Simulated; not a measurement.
# Sr4O8W2, a composed functional: a self-consistent calculation at fixed positions

Program: an electronic-structure code (development build), plane waves with its own PAW datasets. The cell is a known structure type with other elements put in, then strained and with its atoms displaced. It was generated, and needn't be a real material.

## Input

Lengths are in Å, energies in eV and positions fractional. Keys for the starting density, mixing and convergence are left out.

```yaml
crystal:
  lattice:
    - [5.715327, 3.530498, -0.006024]
    - [5.701007, -3.50704, 0.002041]
    - [0.06121, 0.006886, -5.889401]
  atoms:
    - { symbol: Sr, position: [0.650049, 0.940157, 0.759542] }
    - { symbol: Sr, position: [0.046988, 0.351911, 0.744495] }
    - { symbol: Sr, position: [0.356059, 0.051293, 0.246534] }
    - { symbol: Sr, position: [0.950013, 0.654804, 0.267667] }
    - { symbol: O, position: [0.271779, 0.980957, 0.876019] }
    - { symbol: O, position: [0.012519, 0.734758, 0.618973] }
    - { symbol: O, position: [0.735015, 0.020793, 0.117345] }
    - { symbol: O, position: [0.986444, 0.264122, 0.379171] }
    - { symbol: W, position: [0.325735, 0.680122, 0.756922] }
    - { symbol: W, position: [0.671484, 0.327326, 0.253845] }
    - { symbol: O, position: [0.494673, 0.288964, 0.550184] }
    - { symbol: O, position: [0.708727, 0.511, 0.938422] }
    - { symbol: O, position: [0.509046, 0.704529, 0.446197] }
    - { symbol: O, position: [0.293008, 0.494878, 0.054392] }
kpoints:
  mp_grid: { grid: [3, 3, 3], shift: [0.0, 0.5, 0.0] }
magnetization:
  spin_polarized: false
scf:
  occupations: { method: fermi_dirac, width: 0.1058 }
  lower_state_search: "off"
hamiltonian:
  pseudopotentials: { kind: paw }
  xc: { exchange: { b88: 0.7, slater: 0.3 }, correlation: vwn5 }
basis:
  ecutwfc: 420
```

## Result

- Free energy: -39577.1327 eV per cell, -2826.9381 eV per atom (its zero depends on the PAW datasets)
- Energy extrapolated to zero smearing: -39576.8585 eV per cell
- Valence electrons: 116
- k-points at the start of the run: 14
- Spin: not polarised

Electrons near each atom are the smooth valence density's integral over a sphere (radii in Å: Sr 1.40, O 0.95, W 1.40). The spheres may overlap, only waves up to 11 Å⁻¹ are summed, and the values aren't ionic charges.

| Atom | Electrons |
|---|---|
| Sr 1 | 8.22 |
| Sr 2 | 8.22 |
| Sr 3 | 8.20 |
| Sr 4 | 8.23 |
| O 5 | 5.71 |
| O 6 | 5.70 |
| O 7 | 5.69 |
| O 8 | 5.68 |
| W 9 | 12.10 |
| W 10 | 12.06 |
| O 11 | 5.58 |
| O 12 | 5.58 |
| O 13 | 5.58 |
| O 14 | 5.58 |

Long-wave Fourier components of the smooth valence density, as its integral over the cell times exp(-iG·r), in electrons:

| h k l | d, Å | Re | Im |
|---|---|---|---|
| 1 0 0 | 6.002 | -9.50 | 0.49 |
| 0 1 0 | 5.980 | -8.75 | 0.93 |
| 0 0 1 | 5.889 | -0.49 | 0.28 |
| 1 1 0 | 5.708 | 2.32 | -0.31 |
| 1 0 1 | 4.220 | 12.5 | -0.26 |
| 0 1 1 | 4.204 | -14.2 | 0.49 |
| 0 1 -1 | 4.188 | 18.3 | 0.39 |
| 1 0 -1 | 4.188 | -17.4 | -0.82 |
| 1 1 1 | 4.121 | 2.09 | -0.61 |
| 1 1 -1 | 4.077 | -1.00 | 0.41 |
| 1 -1 0 | 3.519 | -14.5 | -0.30 |
| 2 1 0 | 3.353 | -19.0 | 0.31 |
| 1 2 0 | 3.342 | -18.7 | 0.14 |
| 1 -1 1 | 3.024 | -12.0 | 0.95 |

This state isn't known to be the ground state.
